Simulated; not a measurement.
# Pd5ZnSe, PBE: a self-consistent calculation at fixed positions

Program: an electronic-structure code (development build), plane waves with its own PAW datasets. The cell is strained, with displaced atoms. It was generated, and needn't be a real material.

## Input

Lengths are in Å, energies in eV and positions fractional. Keys for the starting density, mixing and convergence are left out.

```yaml
crystal:
  lattice:
    - [3.868188, -0.041248, -0.005722]
    - [-0.041248, 3.909964, 0.027235]
    - [-0.010049, 0.047835, 6.902818]
  atoms:
    - { symbol: Pd, position: [0.501688, 0.988797, 0.72816] }
    - { symbol: Pd, position: [0.982855, 0.522412, 0.719232] }
    - { symbol: Pd, position: [0.464278, 0.009968, 0.253988] }
    - { symbol: Pd, position: [0.003538, 0.459977, 0.276787] }
    - { symbol: Pd, position: [0.004187, 0.047087, 0.018676] }
    - { symbol: Zn, position: [0.488943, 0.485855, 0.008908] }
    - { symbol: Se, position: [0.998484, 0.00389, 0.500178] }
kpoints:
  mp_grid: { grid: [5, 5, 3], shift: [0.5, 0.0, 0.0] }
magnetization:
  spin_polarized: false
scf:
  occupations: { method: fermi_dirac }
  lower_state_search: "off"
hamiltonian:
  pseudopotentials: { kind: paw }
  xc: pbe
basis:
  ecutwfc: 420
```

## Result

- Free energy: -43653.0714 eV per cell, -6236.1531 eV per atom (its zero depends on the PAW datasets)
- Energy extrapolated to zero smearing: -43653.0363 eV per cell
- Valence electrons: 118
- k-points at the start of the run: 38
- Spin: not polarised

Electrons near each atom are the smooth valence density's integral over a sphere (radii in Å: Pd 1.40, Zn 1.40, Se 1.40). The spheres may overlap, only waves up to 11 Å⁻¹ are summed, and the values aren't ionic charges.

| Atom | Electrons |
|---|---|
| Pd 1 | 17.47 |
| Pd 2 | 17.46 |
| Pd 3 | 17.66 |
| Pd 4 | 17.65 |
| Pd 5 | 17.61 |
| Zn 6 | 11.53 |
| Se 7 | 15.55 |

Long-wave Fourier components of the smooth valence density, as its integral over the cell times exp(-iG·r), in electrons:

| h k l | d, Å | Re | Im |
|---|---|---|---|
| 0 0 1 | 6.902 | 4.20 | -2.74 |
| 0 1 0 | 3.909 | 16.5 | -6.59 |
| 1 0 0 | 3.868 | 16.8 | -2.65 |
| 0 0 2 | 3.451 | -16.0 | -7.49 |
| 0 1 1 | 3.422 | -13.1 | -5.41 |
| 0 1 -1 | 3.381 | 1.08 | -2.87 |
| 1 0 -1 | 3.378 | -5.72 | 0.07 |
| 1 0 1 | 3.370 | -15.0 | -2.52 |
| 1 -1 0 | 2.779 | -13.6 | 1.16 |
| 1 1 0 | 2.721 | -14.2 | -6.74 |
| 0 1 2 | 2.605 | 11.2 | -5.99 |
| 1 -1 -1 | 2.588 | 11.1 | 4.09 |
| 1 0 -2 | 2.579 | 12.2 | 0.38 |
| 1 0 2 | 2.571 | 13.2 | 0.94 |

This state isn't known to be the ground state.
